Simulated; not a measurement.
# Ir4Y4, r2SCAN: a self-consistent calculation at fixed positions

Program: an electronic-structure code (development build), plane waves with its own PAW datasets. The cell is strained, with displaced atoms. It was generated, and needn't be a real material.

## Input

Lengths are in Å, energies in eV and positions fractional. Keys for the starting density, mixing and convergence are left out.

```yaml
crystal:
  lattice:
    - [6.834449, 3.431881, 0.017795]
    - [0.064047, 6.735668, 0.00516]
    - [0.007607, 0.00258, 3.391169]
  atoms:
    - { symbol: Ir, position: [0.998034, 0.997531, 0.99838] }
    - { symbol: Ir, position: [0.980776, 0.520116, 0.001377] }
    - { symbol: Ir, position: [0.511349, 0.237946, 0.952334] }
    - { symbol: Ir, position: [0.49834, 0.732934, 0.006032] }
    - { symbol: "Y", position: [0.253731, 0.105849, 0.524669] }
    - { symbol: "Y", position: [0.252851, 0.636021, 0.485136] }
    - { symbol: "Y", position: [0.764218, 0.377118, 0.53707] }
    - { symbol: "Y", position: [0.741673, 0.881741, 0.516699] }
kpoints:
  mp_grid: { grid: [3, 3, 5], shift: [0.0, 0.0, 0.5] }
magnetization:
  spin_polarized: false
scf:
  occupations: { method: fermi_dirac }
  lower_state_search: "off"
hamiltonian:
  pseudopotentials: { kind: paw }
  xc: r2scan
basis:
  ecutwfc: 500
```

## Result

- Free energy: -63239.6558 eV per cell, -7904.9570 eV per atom (its zero depends on the PAW datasets)
- Energy extrapolated to zero smearing: -63239.5348 eV per cell
- Valence electrons: 112
- k-points at the start of the run: 23
- Spin: not polarised

Electrons near each atom are the smooth valence density's integral over a sphere (radii in Å: Ir 1.40, Y 1.40). The spheres may overlap, only waves up to 11 Å⁻¹ are summed, and the values aren't ionic charges.

| Atom | Electrons |
|---|---|
| Ir 1 | 16.05 |
| Ir 2 | 16.00 |
| Ir 3 | 15.99 |
| Ir 4 | 16.08 |
| Y 5 | 9.03 |
| Y 6 | 9.08 |
| Y 7 | 9.14 |
| Y 8 | 9.15 |

Long-wave Fourier components of the smooth valence density, as the integral over the cell of the density times exp(-iG·r), in electrons:

| h k l | d, Å | Re | Im |
|---|---|---|---|
| 1 0 0 | 6.801 | -0.12 | 2.94 |
| 1 1 0 | 6.082 | 2.10 | -1.22 |
| 0 1 0 | 5.991 | 0.98 | 3.10 |
| 2 1 0 | 3.795 | -2.04 | -3.13 |
| 1 -1 0 | 3.729 | -2.01 | -2.98 |
| 2 0 0 | 3.401 | 20.5 | 2.58 |
| 0 0 1 | 3.391 | 20.5 | 5.37 |
| 1 2 0 | 3.367 | 20.5 | 2.96 |
| 2 2 0 | 3.041 | -0.82 | -2.18 |
| 1 0 1 | 3.040 | -1.23 | -0.54 |
| 1 0 -1 | 3.029 | 2.12 | 4.52 |
| 0 2 0 | 2.995 | 1.13 | -5.64 |
| 1 1 1 | 2.966 | -0.96 | 0.49 |
| 1 1 -1 | 2.958 | 2.75 | 1.27 |

This state isn't known to be the ground state.
